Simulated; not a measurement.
# Bi4Hg4Se4, r2SCAN: a self-consistent calculation at fixed positions

Program: an electronic-structure code (development build), plane waves with its own PAW datasets. The cell is a known structure type with other elements put in, then strained and with its atoms displaced. It was generated, and needn't be a real material.

## Input

Lengths are in Å, energies in eV and positions fractional. Keys for the starting density, mixing and convergence are left out.

```yaml
crystal:
  lattice:
    - [8.218169, 0.017479, -0.011841]
    - [0.020971, 9.849012, 0.040661]
    - [-0.005794, 0.016585, 3.98631]
  atoms:
    - { symbol: Bi, position: [0.149407, 0.14222, 0.211401] }
    - { symbol: Bi, position: [0.885575, 0.858864, 0.826962] }
    - { symbol: Bi, position: [0.627307, 0.384167, 0.235197] }
    - { symbol: Bi, position: [0.310478, 0.646939, 0.681614] }
    - { symbol: Hg, position: [0.514039, 0.85332, 0.288551] }
    - { symbol: Hg, position: [0.521368, 0.155562, 0.693234] }
    - { symbol: Hg, position: [0.978095, 0.654429, 0.291144] }
    - { symbol: Hg, position: [0.035142, 0.27836, 0.725506] }
    - { symbol: Se, position: [0.80875, 0.02463, 0.197133] }
    - { symbol: Se, position: [0.183064, 0.965268, 0.744444] }
    - { symbol: Se, position: [0.345334, 0.468922, 0.246237] }
    - { symbol: Se, position: [0.72408, 0.54368, 0.685211] }
kpoints:
  mp_grid: { grid: [3, 2, 5], shift: [0.5, 0.0, 0.0] }
magnetization:
  spin_polarized: false
scf:
  occupations: { method: fermi_dirac }
  lower_state_search: "off"
hamiltonian:
  pseudopotentials: { kind: paw }
  xc: r2scan
basis:
  ecutwfc: 500
```

## Result

- Free energy: -126864.3336 eV per cell, -10572.0278 eV per atom (its zero depends on the PAW datasets)
- Energy extrapolated to zero smearing: -126864.2845 eV per cell
- Valence electrons: 204
- k-points at the start of the run: 16
- Spin: not polarised

Electrons near each atom are the smooth valence density's integral over a sphere (radii in Å: Bi 1.40, Hg 1.40, Se 1.40). The spheres may overlap, only waves up to 11 Å⁻¹ are summed, and the values aren't ionic charges.

| Atom | Electrons |
|---|---|
| Bi 1 | 13.05 |
| Bi 2 | 13.05 |
| Bi 3 | 12.96 |
| Bi 4 | 12.84 |
| Hg 5 | 18.53 |
| Hg 6 | 18.54 |
| Hg 7 | 18.61 |
| Hg 8 | 18.77 |
| Se 9 | 15.26 |
| Se 10 | 15.17 |
| Se 11 | 15.28 |
| Se 12 | 15.10 |

Long-wave Fourier components of the smooth valence density, as its integral over the cell times exp(-iG·r), in electrons:

| h k l | d, Å | Re | Im |
|---|---|---|---|
| 0 1 0 | 9.849 | 7.10 | 0.32 |
| 1 0 0 | 8.218 | 3.96 | 0.48 |
| 1 1 0 | 6.323 | 2.28 | 2.24 |
| 1 -1 0 | 6.297 | 13.0 | -3.84 |
| 0 2 0 | 4.924 | 10.8 | -9.13 |
| 1 2 0 | 4.232 | -20.4 | -5.31 |
| 1 -2 0 | 4.216 | -3.19 | 19.4 |
| 2 0 0 | 4.109 | 14.2 | -5.01 |
| 0 0 1 | 3.986 | -12.3 | -2.24 |
| 2 1 0 | 3.798 | -22.2 | -15.9 |
| 2 -1 0 | 3.787 | 38.9 | -3.25 |
| 0 1 1 | 3.706 | 22.7 | 3.77 |
| 0 1 -1 | 3.684 | 0.19 | -11.1 |
| 1 0 -1 | 3.591 | 3.01 | -7.23 |

This state isn't known to be the ground state.
